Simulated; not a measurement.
# Sr2CuO3, a composed functional: a self-consistent calculation at fixed positions

Program: an electronic-structure code (development build), plane waves with its own PAW datasets. The cell is strained, with displaced atoms. It was generated, and needn't be a real material.

## Input

Lengths are in Å, energies in eV and positions fractional. Keys for the starting density, mixing and convergence are left out.

```yaml
crystal:
  lattice:
    - [0.000137, 0.003081, 3.524163]
    - [-0.003633, -3.873192, -0.003458]
    - [6.371058, 1.940947, -1.760103]
  atoms:
    - { symbol: Sr, position: [0.363989, 0.850197, 0.701398] }
    - { symbol: Sr, position: [0.655304, 0.157412, 0.300742] }
    - { symbol: Cu, position: [0.987989, 0.512168, 0.999901], spin: 1.0 }
    - { symbol: O, position: [0.161922, 0.658924, 0.309256] }
    - { symbol: O, position: [0.818902, 0.332451, 0.68712] }
    - { symbol: O, position: [0.997929, 0.0055, 0.002551] }
kpoints:
  mp_grid: { grid: [5, 5, 3], shift: [0, 0, 0] }
magnetization:
  spin_polarized: true
scf:
  occupations: { method: cold, width: 0.0294 }
hamiltonian:
  pseudopotentials: { kind: paw }
  xc: { exchange: pbe, correlation: pbe, exx: { coeff: 0.279 } }
basis:
  ecutwfc: 420
```

## Result

- Free energy: -15424.3609 eV per cell, -2570.7268 eV per atom (its zero depends on the PAW datasets)
- Energy extrapolated to zero smearing: -15424.3609 eV per cell
- Valence electrons: 57
- k-points at the start of the run: 38
- Spin: collinear
- Total spin moment of the cell: about 0.2 μB

Electrons near each atom are the smooth valence density's integral over a sphere (radii in Å: Sr 1.40, Cu 1.40, O 0.95). The spheres may overlap, only waves up to 11 Å⁻¹ are summed, and the values aren't ionic charges. The spin moments are the program's own, from other spheres that don't overlap.

| Atom | Electrons | Spin moment, μB |
|---|---|---|
| Sr 1 | 8.13 | 0.00 |
| Sr 2 | 8.13 | 0.00 |
| Cu 3 | 19.11 | 0.16 |
| O 4 | 5.67 | 0.01 |
| O 5 | 5.68 | 0.01 |
| O 6 | 5.70 | 0.02 |

Long-wave Fourier components of the smooth valence density, as its integral over the cell times exp(-iG·r), in electrons:

| h k l | d, Å | Re | Im |
|---|---|---|---|
| 0 0 1 | 6.369 | 14.1 | -0.10 |
| 0 1 -1 | 3.708 | -9.59 | 0.90 |
| 0 1 0 | 3.704 | -9.21 | 0.71 |
| 1 0 0 | 3.397 | 18.3 | 1.90 |
| 1 0 -1 | 3.397 | 20.4 | 1.92 |
| 0 0 2 | 3.185 | 4.50 | -0.18 |
| 0 1 -2 | 2.864 | -9.40 | 1.22 |
| 0 1 1 | 2.859 | -9.36 | 1.45 |
| 1 0 1 | 2.712 | 17.3 | -0.08 |
| 1 0 -2 | 2.712 | 17.8 | 0.54 |
| 1 -1 0 | 2.609 | -25.3 | -1.86 |
| 1 1 -1 | 2.604 | -25.3 | -0.03 |
| 1 -1 1 | 2.415 | -3.97 | -1.79 |
| 1 -1 -1 | 2.413 | -4.08 | -1.73 |

A later search on this cell and these settings reached a state 83 meV per atom lower, so the state above isn't the ground state.
